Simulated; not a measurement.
# Ba2Br2F2, a composed functional: a self-consistent calculation at fixed positions

Program: an electronic-structure code (development build), plane waves with its own PAW datasets. The cell is strained, with displaced atoms. It was generated, and needn't be a real material.

## Input

Lengths are in Å, energies in eV and positions fractional. Keys for the starting density, mixing and convergence are left out.

```yaml
crystal:
  lattice:
    - [4.549918, 0.012434, 0.000172]
    - [0.012434, 4.58269, -0.006973]
    - [0.000284, -0.01151, 7.512045]
  atoms:
    - { symbol: Ba, position: [0.222566, 0.24642, 0.185715] }
    - { symbol: Ba, position: [0.639732, 0.677155, 0.82529] }
    - { symbol: Br, position: [0.194902, 0.260965, 0.666154] }
    - { symbol: Br, position: [0.827286, 0.768373, 0.403393] }
    - { symbol: F, position: [0.727381, 0.162475, 0.97034] }
    - { symbol: F, position: [0.238313, 0.776536, 0.069586] }
kpoints:
  mp_grid: { grid: [4, 4, 3], shift: [0.0, 0.5, 0.5] }
magnetization:
  spin_polarized: false
scf:
  occupations: { method: fermi_dirac }
  lower_state_search: "off"
hamiltonian:
  pseudopotentials: { kind: paw }
  xc: { exchange: r2scan, correlation: pbesol }
basis:
  ecutwfc: 500
```

## Result

- Free energy: -19183.8040 eV per cell, -3197.3007 eV per atom (its zero depends on the PAW datasets)
- Energy extrapolated to zero smearing: -19183.8040 eV per cell
- Valence electrons: 48
- k-points at the start of the run: 24
- Spin: not polarised

Electrons near each atom are the smooth valence density's integral over a sphere (radii in Å: Ba 1.40, Br 1.40, F 0.96). The spheres may overlap, only waves up to 11 Å⁻¹ are summed, and the values aren't ionic charges.

| Atom | Electrons |
|---|---|
| Ba 1 | 7.36 |
| Ba 2 | 7.36 |
| Br 3 | 6.18 |
| Br 4 | 6.16 |
| F 5 | 6.76 |
| F 6 | 6.78 |

Long-wave Fourier components of the smooth valence density, as its integral over the cell times exp(-iG·r), in electrons:

| h k l | d, Å | Re | Im |
|---|---|---|---|
| 0 0 1 | 7.512 | 11.5 | -0.03 |
| 0 1 0 | 4.583 | 2.22 | 0.25 |
| 1 0 0 | 4.550 | 0.74 | -1.58 |
| 0 1 -1 | 3.917 | 1.83 | 1.54 |
| 0 1 1 | 3.907 | 4.07 | -3.43 |
| 1 0 1 | 3.892 | -10.1 | -4.78 |
| 1 0 -1 | 3.892 | 2.18 | 3.07 |
| 0 0 2 | 3.756 | 2.88 | -1.72 |
| 1 1 0 | 3.238 | -1.18 | -0.15 |
| 1 -1 0 | 3.220 | 2.80 | 2.58 |
| 1 1 -1 | 2.975 | 7.70 | 1.16 |
| 1 1 1 | 2.971 | 13.4 | -0.35 |
| 1 -1 1 | 2.962 | -13.3 | 3.75 |
| 1 -1 -1 | 2.957 | -7.79 | -0.14 |

This state isn't known to be the ground state.
